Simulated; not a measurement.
# Tl2Cd2Br2S4, a composed functional: a self-consistent calculation at fixed positions

Program: an electronic-structure code (development build), plane waves with its own PAW datasets. The cell is a known structure type with other elements put in, at an estimated volume. It was generated, and needn't be a real material.

## Input

Lengths are in Å, energies in eV and positions fractional. Keys for the starting density, mixing and convergence are left out.

```yaml
crystal:
  lattice:
    - [0.0, 3.979262, 0.0]
    - [6.435553, -1.989631, 0.0]
    - [0.17751, 0.0, -9.504137]
  atoms:
    - { symbol: Tl, position: [0.28313, 0.56626, 0.30409] }
    - { symbol: Tl, position: [0.71687, 0.43374, 0.69591] }
    - { symbol: Cd, position: [0.0, 0.0, 0.5] }
    - { symbol: Cd, position: [0.0, 0.0, 0.0] }
    - { symbol: Br, position: [0.63792, 0.27584, 0.0724] }
    - { symbol: Br, position: [0.36208, 0.72416, 0.9276] }
    - { symbol: S, position: [0.9196, 0.8392, 0.2559] }
    - { symbol: S, position: [0.0804, 0.1608, 0.7441] }
    - { symbol: S, position: [0.3567, 0.7134, 0.5534] }
    - { symbol: S, position: [0.6433, 0.2866, 0.4466] }
kpoints:
  mp_grid: { grid: [5, 3, 2], shift: [0.0, 0.5, 0.5] }
magnetization:
  spin_polarized: false
scf:
  occupations: { method: fermi_dirac, width: 0.0559 }
  lower_state_search: "off"
hamiltonian:
  pseudopotentials: { kind: paw }
  xc:
    exchange: { pbe: { weight: 1.0, kappa: 0.977, mu: 0.1299 } }
    correlation: pbe
total_charge: -1
basis:
  ecutwfc: 420
```

## Result

- Free energy: -47949.2149 eV per cell, -4794.9215 eV per atom (its zero depends on the PAW datasets)
- Energy extrapolated to zero smearing: -47949.1950 eV per cell
- Valence electrons: 105
- k-points at the start of the run: 15
- Spin: not polarised

Electrons near each atom are the smooth valence density's integral over a sphere (radii in Å: Tl 1.40, Cd 1.40, Br 1.40, S 1.32). The spheres may overlap, only waves up to 11 Å⁻¹ are summed, and the values aren't ionic charges.

| Atom | Electrons |
|---|---|
| Tl 1 | 11.25 |
| Tl 2 | 11.25 |
| Cd 3 | 18.73 |
| Cd 4 | 18.70 |
| Br 5 | 6.09 |
| Br 6 | 6.09 |
| S 7 | 5.28 |
| S 8 | 5.28 |
| S 9 | 5.26 |
| S 10 | 5.26 |

Long-wave Fourier components of the smooth valence density, as its integral over the cell times exp(-iG·r), in electrons:

| h k l | d, Å | Re | Im |
|---|---|---|---|
| 0 0 1 | 9.504 | -7.39 | 0.00 |
| 0 1 0 | 6.434 | 17.1 | 0.00 |
| 0 1 1 | 5.375 | 14.7 | 0.00 |
| 0 1 -1 | 5.283 | -1.56 | 0.00 |
| 0 0 2 | 4.752 | 22.5 | 0.00 |
| 0 1 2 | 3.857 | 30.2 | 0.00 |
| 1 0 0 | 3.802 | 23.6 | 0.00 |
| 1 -1 0 | 3.802 | 23.6 | 0.00 |
| 0 1 -2 | 3.789 | 43.3 | 0.00 |
| 1 0 1 | 3.537 | -6.88 | 0.00 |
| 1 -1 -1 | 3.537 | -6.88 | 0.00 |
| 1 0 -1 | 3.523 | 7.80 | 0.00 |
| 1 -1 1 | 3.523 | 7.80 | 0.00 |
| 0 2 0 | 3.217 | 24.0 | 0.00 |

This state isn't known to be the ground state.
